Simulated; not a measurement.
# CeAs, a composed functional: a self-consistent calculation at fixed positions

Program: an electronic-structure code (development build), plane waves with its own PAW datasets. The cell is a known structure type with other elements put in, then strained and with its atoms displaced. It was generated, and needn't be a real material.

## Input

Lengths are in Å, energies in eV and positions fractional. Keys for the starting density, mixing and convergence are left out.

```yaml
crystal:
  lattice:
    - [-0.039046, 3.058205, 3.089634]
    - [3.065987, -0.052624, 3.103212]
    - [3.046134, 3.05193, -0.032771]
  atoms:
    - { symbol: Ce, position: [0.007292, 0.999341, 0.997495] }
    - { symbol: As, position: [0.493979, 0.495413, 0.502248] }
kpoints:
  mp_grid: { grid: [5, 5, 5], shift: [0.5, 0.0, 0.0] }
magnetization:
  spin_polarized: false
scf:
  occupations: { method: cold, width: 0.0279 }
  lower_state_search: "off"
hamiltonian:
  pseudopotentials: { kind: paw }
  xc: { exchange: rpbe, correlation: pbe }
basis:
  ecutwfc: 420
```

## Result

- Free energy: -11450.0596 eV per cell, -5725.0298 eV per atom (its zero depends on the PAW datasets)
- Energy extrapolated to zero smearing: -11450.0594 eV per cell
- Valence electrons: 27
- k-points at the start of the run: 63
- Spin: not polarised

Electrons near each atom are the smooth valence density's integral over a sphere (radii in Å: Ce 1.40, As 1.40). The spheres may overlap, only waves up to 11 Å⁻¹ are summed, and the values aren't ionic charges.

| Atom | Electrons |
|---|---|
| Ce 1 | 9.23 |
| As 2 | 14.11 |

Long-wave Fourier components of the smooth valence density, as its integral over the cell times exp(-iG·r), in electrons:

| h k l | d, Å | Re | Im |
|---|---|---|---|
| 0 1 0 | 3.601 | -5.36 | -0.30 |
| 1 0 0 | 3.580 | -5.37 | -0.70 |
| 0 0 1 | 3.570 | -5.37 | 0.25 |
| 1 1 1 | 3.520 | -5.37 | -0.74 |
| 1 1 0 | 3.112 | 15.1 | 0.49 |
| 1 0 1 | 3.081 | 15.0 | 0.10 |
| 0 1 1 | 3.075 | 15.0 | 0.24 |
| 0 1 -1 | 2.206 | 10.1 | 0.31 |
| 1 -1 0 | 2.198 | 10.0 | -0.04 |
| 1 0 -1 | 2.195 | 9.97 | 0.27 |
| 1 2 1 | 2.180 | 9.87 | 0.58 |
| 2 1 1 | 2.173 | 9.82 | 0.54 |
| 1 1 2 | 2.156 | 9.72 | 0.27 |
| 1 2 0 | 1.881 | -5.43 | -0.67 |

This state isn't known to be the ground state.
